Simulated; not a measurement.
# Co3B2Ce, PBE0: a self-consistent calculation at fixed positions

Program: an electronic-structure code (development build), plane waves with its own PAW datasets. The cell is strained, with displaced atoms. It was generated, and needn't be a real material.

## Input

Lengths are in Å, energies in eV and positions fractional. Keys for the starting density, mixing and convergence are left out.

```yaml
crystal:
  lattice:
    - [5.07424309, 0.03491415, 0.01370031]
    - [-2.50688504, 4.62173068, 0.00370718]
    - [0.00822397, 0.00731772, 3.15548289]
  atoms:
    - { symbol: Co, position: [0.49984219, 0.01348884, 0.48529774] }
    - { symbol: Co, position: [0.50066157, 0.48989902, 0.48031656] }
    - { symbol: Co, position: [0.01610433, 0.50728355, 0.51549817] }
    - { symbol: B, position: [0.32065792, 0.64842884, 0.02754324] }
    - { symbol: B, position: [0.66463048, 0.33188059, 0.99483775] }
    - { symbol: Ce, position: [0.97919419, 0.97962665, 0.00416676] }
kpoints:
  mp_grid: { grid: [2, 2, 3], shift: [0, 0, 0] }
magnetization:
  spin_polarized: false
scf:
  occupations: { method: fermi_dirac }
hamiltonian:
  pseudopotentials: { kind: paw }
  xc: pbe0
basis:
  ecutwfc: 420
```

## Result

The hybrid ran on the mesh above. Its free energy and density were then corrected to a 4×4×6 mesh, by adding the change that a PBE run showed between the two meshes.

- Free energy: -22262.1392 eV per cell, -3710.3565 eV per atom (its zero depends on the PAW datasets)
- Valence electrons: 69
- k-points at the start of the run: 8
- Spin: not polarised

Electrons near each atom are the smooth valence density's integral over a sphere (radii in Å: Co 1.39, B 1.15, Ce 1.40). The spheres may overlap, only waves up to 11 Å⁻¹ are summed, and the values aren't ionic charges.

| Atom | Electrons |
|---|---|
| Co 1 | 17.00 |
| Co 2 | 17.17 |
| Co 3 | 17.15 |
| B 4 | 2.78 |
| B 5 | 2.77 |
| Ce 6 | 9.32 |

Long-wave Fourier components of the smooth valence density, as its integral over the cell times exp(-iG·r), in electrons:

| h k l | d, Å | Re | Im |
|---|---|---|---|
| 0 1 0 | 4.639 | -9.66 | -0.69 |
| 1 0 0 | 4.477 | -9.42 | -0.57 |
| 1 -1 0 | 4.427 | -9.29 | -1.40 |
| 0 0 1 | 3.155 | -30.9 | -1.91 |
| 1 1 0 | 2.656 | -6.38 | 4.58 |
| 1 -2 0 | 2.625 | -6.18 | -1.16 |
| 0 1 1 | 2.615 | 13.8 | 0.78 |
| 0 1 -1 | 2.603 | 13.8 | 2.29 |
| 1 0 1 | 2.587 | 13.8 | 5.18 |
| 1 -1 1 | 2.572 | 13.7 | -0.38 |
| 1 0 -1 | 2.571 | 13.9 | -2.10 |
| 1 -1 -1 | 2.567 | 13.8 | 2.65 |
| 2 -1 0 | 2.537 | -6.44 | 4.10 |
| 0 2 0 | 2.319 | 33.7 | -0.94 |

This state isn't known to be the ground state.
